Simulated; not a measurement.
# BaN4, r2SCAN: a self-consistent calculation at fixed positions

Program: an electronic-structure code (development build), plane waves with its own PAW datasets. The system is an isolated atom, molecule or cluster in a periodic box.

## Input

Lengths are in Å, energies in eV and positions fractional. Keys for the starting density, mixing and convergence are left out.

```yaml
crystal:
  lattice:
    - [14.370379, 0.0, 0.0]
    - [0.0, 14.370379, 0.0]
    - [0.0, 0.0, 14.370379]
  atoms:
    - { symbol: Ba, position: [0.5, 0.5, 0.5] }
    - { symbol: "N", position: [0.663081554, 0.5, 0.5] }
    - { symbol: "N", position: [0.5, 0.663081554, 0.5] }
    - { symbol: "N", position: [0.336918446, 0.5, 0.5] }
    - { symbol: "N", position: [0.5, 0.336918446, 0.5] }
kpoints:
  mp_grid: { grid: [1, 1, 1], shift: [0.0, 0.0, 0.0] }
magnetization:
  spin_polarized: false
scf:
  occupations: { method: gaussian, width: 0.1291 }
  lower_state_search: "off"
hamiltonian:
  pseudopotentials: { kind: paw }
  xc: r2scan
basis:
  ecutwfc: 500
```

## Result

- Free energy: -7480.0112 eV per cell, -1496.0022 eV per atom (its zero depends on the PAW datasets)
- Energy extrapolated to zero smearing: -7479.8742 eV per cell
- Valence electrons: 30
- k-points at the start of the run: 1
- Spin: not polarised

Electrons near each atom are the smooth valence density's integral over a sphere (radii in Å: Ba 1.40, N 1.02). The spheres may overlap, only waves up to 11 Å⁻¹ are summed, and the values aren't ionic charges.

| Atom | Electrons |
|---|---|
| Ba 1 | 7.57 |
| N 2 | 4.20 |
| N 3 | 4.20 |
| N 4 | 4.20 |
| N 5 | 4.20 |

Long-wave Fourier components of the smooth valence density, as its integral over the cell times exp(-iG·r), in electrons:

| h k l | d, Å | Re | Im |
|---|---|---|---|
| 0 0 1 | 14.370 | -29.1 | 0.00 |
| 0 1 0 | 14.370 | -24.2 | 0.00 |
| 1 0 0 | 14.370 | -24.2 | 0.00 |
| 0 1 1 | 10.161 | 23.5 | 0.00 |
| 0 1 -1 | 10.161 | 23.5 | 0.00 |
| 1 0 1 | 10.161 | 23.5 | 0.00 |
| 1 0 -1 | 10.161 | 23.5 | 0.00 |
| 1 1 0 | 10.161 | 18.7 | 0.00 |
| 1 -1 0 | 10.161 | 18.7 | 0.00 |
| 1 1 1 | 8.297 | -18.1 | 0.00 |
| 1 1 -1 | 8.297 | -18.1 | 0.00 |
| 1 -1 1 | 8.297 | -18.1 | 0.00 |
| 1 -1 -1 | 8.297 | -18.1 | 0.00 |
| 0 0 2 | 7.185 | 26.8 | 0.00 |

This state isn't known to be the ground state.
